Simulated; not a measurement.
# As2Fe2Se6, revPBE with spin-orbit coupling: a self-consistent calculation at fixed positions

Program: an electronic-structure code (development build), plane waves with its own PAW datasets. The cell is a known structure type with other elements put in, at an estimated volume. It was generated, and needn't be a real material.

## Input

Lengths are in Å, energies in eV and positions fractional. Keys for the starting density, mixing and convergence are left out.

```yaml
crystal:
  lattice:
    - [6.404698, 0.0, 0.0]
    - [-3.202349, 5.546632, 0.0]
    - [-3.202349, 1.848877, 6.747168]
  atoms:
    - { symbol: As, position: [0.5569, 0.4431, 0.6707] }
    - { symbol: Fe, position: [0.8313, 0.1687, 0.4939] }
    - { symbol: Fe, position: [0.1658, 0.8342, 0.4974] }
    - { symbol: Se, position: [0.5697, 0.0582, 0.7438] }
    - { symbol: Se, position: [0.9418, 0.7677, 0.7438] }
    - { symbol: Se, position: [0.2323, 0.4303, 0.7438] }
    - { symbol: As, position: [0.4437, 0.5563, 0.3311] }
    - { symbol: Se, position: [0.4115, 0.917, 0.24] }
    - { symbol: Se, position: [0.083, 0.2545, 0.24] }
    - { symbol: Se, position: [0.7455, 0.5885, 0.24] }
kpoints:
  mp_grid: { grid: [4, 4, 3], shift: [0.0, 0.0, 0.0] }
magnetization:
  noncollinear: true
  spin_orbit: true
scf:
  occupations: { method: fermi_dirac, width: 0.0376 }
hamiltonian:
  pseudopotentials: { kind: paw_fr }
  xc: revpbe
basis:
  ecutwfc: 420
```

## Result

- Free energy: -51527.9799 eV per cell, -5152.7980 eV per atom (its zero depends on the PAW datasets)
- Energy extrapolated to zero smearing: -51527.9735 eV per cell
- Valence electrons: 158
- k-points at the start of the run: 26
- Spin: spinor wavefunctions, with every site's spin moment under 0.01 μB

Electrons near each atom are the smooth valence density's integral over a sphere (radii in Å: As 1.40, Fe 1.40, Se 1.40). The spheres may overlap, only waves up to 11 Å⁻¹ are summed, and the values aren't ionic charges.

| Atom | Electrons |
|---|---|
| As 1 | 14.43 |
| Fe 2 | 15.17 |
| Fe 3 | 15.28 |
| Se 4 | 14.98 |
| Se 5 | 14.98 |
| Se 6 | 14.98 |
| As 7 | 14.76 |
| Se 8 | 15.09 |
| Se 9 | 15.09 |
| Se 10 | 15.09 |

Long-wave Fourier components of the smooth valence density, as its integral over the cell times exp(-iG·r), in electrons:

| h k l | d, Å | Re | Im |
|---|---|---|---|
| 0 0 1 | 6.747 | -41.7 | -0.71 |
| 1 0 0 | 5.349 | -8.15 | -3.16 |
| 0 1 0 | 5.349 | -8.15 | 3.16 |
| 1 -1 -1 | 5.349 | -8.15 | 3.16 |
| 1 0 -1 | 4.864 | 2.27 | -1.62 |
| 1 -1 0 | 4.864 | 2.27 | 1.62 |
| 0 1 1 | 4.864 | 2.27 | 1.62 |
| 0 1 -1 | 3.738 | -6.79 | -1.47 |
| 1 0 1 | 3.738 | -6.79 | 1.47 |
| 1 -1 -2 | 3.738 | -6.79 | -1.47 |
| 0 0 2 | 3.374 | -56.3 | -5.68 |
| 1 0 -2 | 3.270 | 15.4 | 2.29 |
| 1 -1 1 | 3.270 | 15.4 | -2.29 |
| 0 1 2 | 3.270 | 15.4 | -2.29 |

A later search on this cell and these settings reached a state 185 meV per atom lower, so the state above isn't the ground state.
